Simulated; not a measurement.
# Ni10Eu2, PBE: a self-consistent calculation at fixed positions

Program: an electronic-structure code (development build), plane waves with its own PAW datasets. The cell matches entry 1525166 of the Crystallography Open Database, at 1.039 times its volume per atom.

## Input

Lengths are in Å, energies in eV and positions fractional. Keys for the starting density, mixing and convergence are left out.

```yaml
crystal:
  lattice:
    - [9.96510069, 0.0, 0.0]
    - [-2.49127517, 4.31501013, 0.0]
    - [0.0, 0.0, 3.98097671]
  atoms:
    - { symbol: Ni, position: [0.16665, 0.6667, 0.0], spin: -2.0 }
    - { symbol: Ni, position: [0.66665, 0.6667, 0.0], spin: -2.0 }
    - { symbol: Ni, position: [0.3333, 0.3333, 0.0], spin: -2.0 }
    - { symbol: Ni, position: [0.8333, 0.3333, 0.0], spin: -2.0 }
    - { symbol: Eu, position: [0.0, 0.0, 0.0], spin: 0.0 }
    - { symbol: Eu, position: [0.5, 0.0, 0.0], spin: 0.0 }
    - { symbol: Ni, position: [0.25, 0.0, 0.5], spin: -2.0 }
    - { symbol: Ni, position: [0.75, 0.0, 0.5], spin: -2.0 }
    - { symbol: Ni, position: [0.25, 0.5, 0.5], spin: 2.0 }
    - { symbol: Ni, position: [0.75, 0.5, 0.5], spin: -2.0 }
    - { symbol: Ni, position: [0.0, 0.5, 0.5], spin: -2.0 }
    - { symbol: Ni, position: [0.5, 0.5, 0.5], spin: -2.0 }
kpoints:
  mp_grid: { grid: [2, 4, 5], shift: [0.5, 0.0, 0.0] }
magnetization:
  spin_polarized: true
scf:
  occupations: { method: fermi_dirac }
  lower_state_search: "off"
hamiltonian:
  pseudopotentials: { kind: paw }
  xc: pbe
basis:
  ecutwfc: 420
```

## Result

- Free energy: -75932.5549 eV per cell, -6327.7129 eV per atom (its zero depends on the PAW datasets)
- Valence electrons: 214
- Spin: collinear

Electrons near each atom are the smooth valence density's integral over a sphere (radii in Å: Ni 1.38, Eu 1.40). The spheres may overlap, only waves up to 11 Å⁻¹ are summed, and the values aren't ionic charges. The spin moments are the program's own, from other spheres that don't overlap.

| Atom | Electrons | Spin moment, μB |
|---|---|---|
| Ni 1 | 17.79 | 0.43 |
| Ni 2 | 17.79 | 0.43 |
| Ni 3 | 17.79 | 0.43 |
| Ni 4 | 17.79 | 0.43 |
| Eu 5 | 14.90 | -6.50 |
| Eu 6 | 14.90 | -6.50 |
| Ni 7 | 17.82 | 0.47 |
| Ni 8 | 17.82 | 0.47 |
| Ni 9 | 17.81 | 0.47 |
| Ni 10 | 17.81 | 0.47 |
| Ni 11 | 17.81 | 0.47 |
| Ni 12 | 17.81 | 0.47 |

Long-wave Fourier components of the smooth valence density, as its integral over the cell times exp(-iG·r), in electrons:

| h k l | d, Å | Re | Im |
|---|---|---|---|
| 2 0 0 | 4.315 | -37.3 | -0.01 |
| 2 -1 0 | 4.315 | -37.3 | -0.01 |
| 0 1 0 | 4.315 | -37.3 | 0.00 |
| 0 0 1 | 3.981 | -6.41 | 0.00 |
| 2 0 1 | 2.926 | 18.9 | -0.01 |
| 2 0 -1 | 2.926 | 18.9 | -0.01 |
| 2 -1 1 | 2.926 | 18.9 | -0.01 |
| 2 -1 -1 | 2.926 | 18.9 | -0.01 |
| 0 1 1 | 2.926 | 18.9 | 0.00 |
| 0 1 -1 | 2.926 | 18.9 | 0.00 |
| 4 -1 0 | 2.491 | 40.4 | 0.03 |
| 2 1 0 | 2.491 | 40.4 | 0.02 |
| 2 -2 0 | 2.491 | 40.4 | 0.02 |
| 4 0 0 | 2.158 | 57.6 | -0.01 |

This state isn't known to be the ground state.
